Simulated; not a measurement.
# GdH2Cl, PBE: a self-consistent calculation at fixed positions

Program: an electronic-structure code (development build), plane waves with its own PAW datasets. The system is an isolated atom, molecule or cluster in a periodic box.

## Input

Lengths are in Å, energies in eV and positions fractional. Keys for the starting density, mixing and convergence are left out.

```yaml
crystal:
  lattice:
    - [14.890765, 0.0, 0.0]
    - [0.0, 15.318102, 0.0]
    - [0.0, 0.0, 14.105166]
  atoms:
    - { symbol: Gd, position: [0.479706515, 0.507705408, 0.474590795], spin: 7 }
    - { symbol: H, position: [0.556903731, 0.611063399, 0.422382167] }
    - { symbol: H, position: [0.400098355, 0.561294419, 0.577617833] }
    - { symbol: Cl, position: [0.599901645, 0.388936601, 0.569737805] }
kpoints:
  mp_grid: { grid: [1, 1, 1], shift: [0.0, 0.0, 0.0] }
magnetization:
  spin_polarized: true
scf:
  occupations: { method: fermi_dirac }
hamiltonian:
  pseudopotentials: { kind: paw }
  xc: pbe
basis:
  ecutwfc: 420
```

## Result

- Free energy: -10443.5438 eV per cell, -2610.8860 eV per atom (its zero depends on the PAW datasets)
- Energy extrapolated to zero smearing: -10443.5385 eV per cell
- Valence electrons: 27
- k-points at the start of the run: 1
- Spin: collinear
- Total spin moment of the cell: about 7.0 μB

Electrons near each atom are the smooth valence density's integral over a sphere (radii in Å: Gd 1.40, H 0.66, Cl 1.28). The spheres may overlap, only waves up to 11 Å⁻¹ are summed, and the values aren't ionic charges. The spin moments are the program's own, from other spheres that don't overlap.

| Atom | Electrons | Spin moment, μB |
|---|---|---|
| Gd 1 | 15.58 | 6.63 |
| H 2 | 0.62 | 0.00 |
| H 3 | 0.64 | 0.00 |
| Cl 4 | 6.12 | -0.02 |

Long-wave Fourier components of the smooth valence density, as its integral over the cell times exp(-iG·r), in electrons:

| h k l | d, Å | Re | Im |
|---|---|---|---|
| 0 1 0 | 15.318 | -24.2 | -2.50 |
| 1 0 0 | 14.891 | -24.5 | 1.90 |
| 0 0 1 | 14.105 | -25.1 | 0.51 |
| 1 1 0 | 10.677 | 24.9 | 0.89 |
| 1 -1 0 | 10.677 | 19.5 | -2.53 |
| 0 1 1 | 10.376 | 24.8 | 2.26 |
| 0 1 -1 | 10.376 | 20.4 | 2.03 |
| 1 0 1 | 10.240 | 21.4 | -1.31 |
| 1 0 -1 | 10.240 | 24.2 | -1.63 |
| 1 1 1 | 8.513 | -24.0 | -0.23 |
| 1 1 -1 | 8.513 | -22.5 | -1.61 |
| 1 -1 1 | 8.513 | -15.5 | 0.06 |
| 1 -1 -1 | 8.513 | -21.3 | 3.90 |
| 0 2 0 | 7.659 | 17.6 | 2.93 |

This state isn't known to be the ground state.
